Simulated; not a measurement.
# Cs2Ag2S8, r2SCAN: a self-consistent calculation at fixed positions

Program: an electronic-structure code (development build), plane waves with its own PAW datasets. The cell is a known structure type with other elements put in, at an estimated volume. It was generated, and needn't be a real material.

## Input

Lengths are in Å, energies in eV and positions fractional. Keys for the starting density, mixing and convergence are left out.

```yaml
crystal:
  lattice:
    - [5.566684, 0.0, 0.0]
    - [-2.579599, 6.956025, 0.0]
    - [-1.135707, -3.027309, 8.806995]
  atoms:
    - { symbol: Cs, position: [0.37517, 0.64348, 0.25853] }
    - { symbol: Cs, position: [0.62483, 0.35652, 0.74147] }
    - { symbol: Ag, position: [0.2537, 0.0084, 0.0099] }
    - { symbol: Ag, position: [0.7463, 0.9916, 0.9901] }
    - { symbol: S, position: [0.0118, 0.0825, 0.8176] }
    - { symbol: S, position: [0.9882, 0.9175, 0.1824] }
    - { symbol: S, position: [0.6742, 0.2811, 0.1364] }
    - { symbol: S, position: [0.3258, 0.7189, 0.8636] }
    - { symbol: S, position: [0.0858, 0.186, 0.3682] }
    - { symbol: S, position: [0.9142, 0.814, 0.6318] }
    - { symbol: S, position: [0.7403, 0.2422, 0.3517] }
    - { symbol: S, position: [0.2597, 0.7578, 0.6483] }
kpoints:
  mp_grid: { grid: [4, 3, 2], shift: [0.0, 0.0, 0.0] }
magnetization:
  spin_polarized: false
scf:
  occupations: { method: fermi_dirac }
  lower_state_search: "off"
hamiltonian:
  pseudopotentials: { kind: paw }
  xc: r2scan
basis:
  ecutwfc: 500
```

## Result

- Free energy: -33831.0345 eV per cell, -2819.2529 eV per atom (its zero depends on the PAW datasets)
- Energy extrapolated to zero smearing: -33831.0341 eV per cell
- Valence electrons: 104
- k-points at the start of the run: 14
- Spin: not polarised

Electrons near each atom are the smooth valence density's integral over a sphere (radii in Å: Cs 1.40, Ag 1.40, S 1.32). The spheres may overlap, only waves up to 11 Å⁻¹ are summed, and the values aren't ionic charges.

| Atom | Electrons |
|---|---|
| Cs 1 | 6.68 |
| Cs 2 | 6.68 |
| Ag 3 | 18.41 |
| Ag 4 | 18.41 |
| S 5 | 5.50 |
| S 6 | 5.50 |
| S 7 | 5.49 |
| S 8 | 5.49 |
| S 9 | 5.43 |
| S 10 | 5.43 |
| S 11 | 5.43 |
| S 12 | 5.43 |

Long-wave Fourier components of the smooth valence density, as its integral over the cell times exp(-iG·r), in electrons:

| h k l | d, Å | Re | Im |
|---|---|---|---|
| 0 0 1 | 8.807 | 33.0 | 0.00 |
| 0 1 0 | 6.578 | 37.2 | 0.00 |
| 0 1 -1 | 6.353 | 41.2 | 0.00 |
| 1 -1 0 | 5.114 | -0.95 | 0.00 |
| 1 0 0 | 5.075 | 3.03 | 0.00 |
| 1 0 -1 | 4.923 | -4.38 | 0.00 |
| 0 1 1 | 4.602 | 25.0 | 0.00 |
| 1 -1 1 | 4.456 | 4.79 | 0.00 |
| 0 0 2 | 4.404 | 10.7 | 0.00 |
| 1 -1 -1 | 4.390 | -4.29 | 0.00 |
| 0 1 -2 | 4.375 | 23.2 | 0.00 |
| 1 0 1 | 4.010 | -3.30 | 0.00 |
| 1 0 -2 | 3.794 | 0.25 | 0.00 |
| 1 1 -1 | 3.607 | 2.71 | 0.00 |

This state isn't known to be the ground state.
